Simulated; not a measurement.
# Sr2MoFeO6, PBE +U: a self-consistent calculation at fixed positions

Program: an electronic-structure code (development build), plane waves with its own PAW datasets. The cell is a known structure type with other elements put in, at an estimated volume. It was generated, and needn't be a real material.

## Input

Lengths are in Å, energies in eV and positions fractional. Keys for the starting density, mixing and convergence are left out.

```yaml
crystal:
  lattice:
    - [0.00037131, 5.58820697, 0.0]
    - [5.58874872, 0.0, 0.0]
    - [2.79263752, 2.7934613, -3.9752919]
  atoms:
    - { symbol: Sr, position: [0.2477, 0.7505, 0.5028], spin: 1.26 }
    - { symbol: Sr, position: [0.7523, 0.2495, 0.4972], spin: 1.26 }
    - { symbol: Mo, position: [0.0, 0.0, 0.0], spin: 1.26 }
    - { symbol: Fe, position: [0.5, 0.5, 0.0], spin: 1.26 }
    - { symbol: O, position: [0.25133, 0.23293, 0.51034], spin: 1.26 }
    - { symbol: O, position: [0.74867, 0.76707, 0.48966], spin: 1.26 }
    - { symbol: O, position: [0.20984, 0.26875, 0.009], spin: 1.26 }
    - { symbol: O, position: [0.79016, 0.73125, 0.991], spin: 1.26 }
    - { symbol: O, position: [0.27428, 0.78411, 0.98446], spin: 1.26 }
    - { symbol: O, position: [0.72572, 0.21589, 0.01554], spin: 1.26 }
kpoints:
  mp_grid: { grid: [4, 4, 5], shift: [0.0, 0.0, 0.5] }
magnetization:
  spin_polarized: true
scf:
  occupations: { method: fermi_dirac }
  lower_state_search: "off"
hamiltonian:
  pseudopotentials: { kind: paw }
  xc: pbe
  hubbard:
    projectors: all-electron-ortho-atomic
    sites:
      - { species: Fe, l: d, u_eff: 4.58 }
      - { species: Mo, l: d, u_eff: 4.04 }
      - { species: O, l: p, u_eff: 0.0 }
    v: [{ species: [Fe, O], l: [d, p], v: 1.28, r_cut: 2.427 }]
basis:
  ecutwfc: 420
```

## Result

- Free energy: -19931.5043 eV per cell, -1993.1504 eV per atom (its zero depends on the PAW datasets)
- Valence electrons: 86
- Spin: collinear
- Total spin moment of the cell: about 4.0 μB

Electrons near each atom are the smooth valence density's integral over a sphere (radii in Å: Sr 1.40, Mo 1.40, Fe 1.40, O 0.95). The spheres may overlap, only waves up to 11 Å⁻¹ are summed, and the values aren't ionic charges. The spin moments are the program's own, from other spheres that don't overlap.

| Atom | Electrons | Spin moment, μB |
|---|---|---|
| Sr 1 | 8.05 | 0.00 |
| Sr 2 | 8.05 | 0.00 |
| Mo 3 | 13.59 | -0.46 |
| Fe 4 | 15.75 | 3.82 |
| O 5 | 5.74 | 0.11 |
| O 6 | 5.74 | 0.11 |
| O 7 | 5.74 | 0.10 |
| O 8 | 5.74 | 0.10 |
| O 9 | 5.74 | 0.11 |
| O 10 | 5.74 | 0.11 |

Long-wave Fourier components of the smooth valence density, as the integral over the cell of the density times exp(-iG·r), in electrons:

| h k l | d, Å | Re | Im |
|---|---|---|---|
| 0 1 0 | 4.573 | -0.81 | 0.00 |
| 1 0 0 | 4.572 | -1.89 | 0.00 |
| 1 0 1 | 4.572 | -0.72 | 0.00 |
| 0 1 1 | 4.571 | -4.43 | 0.00 |
| 0 0 1 | 3.975 | 20.2 | 0.00 |
| 1 1 1 | 3.952 | 19.9 | 0.00 |
| 1 -1 0 | 3.951 | 19.5 | 0.00 |
| 1 1 0 | 2.803 | 17.2 | 0.00 |
| 1 -1 1 | 2.803 | 17.4 | 0.00 |
| 1 -1 -1 | 2.802 | 16.9 | 0.00 |
| 1 1 2 | 2.802 | 17.4 | 0.00 |
| 0 2 1 | 2.794 | 18.4 | 0.00 |
| 2 0 1 | 2.794 | 18.5 | 0.00 |
| 0 1 -1 | 2.395 | -3.29 | 0.00 |

This state isn't known to be the ground state.
